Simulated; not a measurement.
# La2SnZn, a composed functional: a self-consistent calculation at fixed positions

Program: an electronic-structure code (development build), plane waves with its own PAW datasets. The cell is a known structure type with other elements put in, then strained and with its atoms displaced. It was generated, and needn't be a real material.

## Input

Lengths are in Å, energies in eV and positions fractional. Keys for the starting density, mixing and convergence are left out.

```yaml
crystal:
  lattice:
    - [-0.001438, 3.841637, 3.841677]
    - [3.82366, -0.005999, 3.846238]
    - [3.816797, 3.839335, 0.000864]
  atoms:
    - { symbol: La, position: [0.233107, 0.248268, 0.288593] }
    - { symbol: La, position: [0.740026, 0.752074, 0.746505] }
    - { symbol: Sn, position: [0.010772, 0.99597, 0.989879] }
    - { symbol: Zn, position: [0.502148, 0.506293, 0.492877] }
kpoints:
  mp_grid: { grid: [4, 4, 4], shift: [0.0, 0.5, 0.0] }
magnetization:
  spin_polarized: false
scf:
  occupations: { method: fermi_dirac, width: 0.0981 }
  lower_state_search: "off"
hamiltonian:
  pseudopotentials: { kind: paw }
  xc: { exchange: { slater: 0.45, pbe: 0.55 }, correlation: lyp }
basis:
  ecutwfc: 420
```

## Result

- Free energy: -21477.4800 eV per cell, -5369.3700 eV per atom (its zero depends on the PAW datasets)
- Energy extrapolated to zero smearing: -21477.4310 eV per cell
- Valence electrons: 48
- k-points at the start of the run: 32
- Spin: not polarised

Electrons near each atom are the smooth valence density's integral over a sphere (radii in Å: La 1.40, Sn 1.40, Zn 1.40). The spheres may overlap, only waves up to 11 Å⁻¹ are summed, and the values aren't ionic charges.

| Atom | Electrons |
|---|---|
| La 1 | 8.25 |
| La 2 | 8.23 |
| Sn 3 | 12.39 |
| Zn 4 | 11.18 |

Long-wave Fourier components of the smooth valence density, as its integral over the cell times exp(-iG·r), in electrons:

| h k l | d, Å | Re | Im |
|---|---|---|---|
| 0 1 0 | 4.436 | 0.84 | 0.66 |
| 1 0 0 | 4.429 | 0.94 | -0.56 |
| 1 1 1 | 4.427 | 1.99 | 0.28 |
| 0 0 1 | 4.426 | -1.10 | 0.42 |
| 1 1 0 | 3.844 | 8.11 | -1.89 |
| 1 0 1 | 3.844 | 8.16 | 0.56 |
| 0 1 1 | 3.821 | 8.23 | 2.20 |
| 0 1 -1 | 2.719 | 21.8 | -0.26 |
| 2 1 1 | 2.716 | 21.9 | -0.14 |
| 1 -1 0 | 2.713 | 21.9 | 0.07 |
| 1 2 1 | 2.712 | 21.9 | -0.21 |
| 1 0 -1 | 2.708 | 21.6 | -0.19 |
| 1 1 2 | 2.707 | 21.6 | 0.05 |
| 1 -1 1 | 2.319 | -1.48 | -0.67 |

This state isn't known to be the ground state.
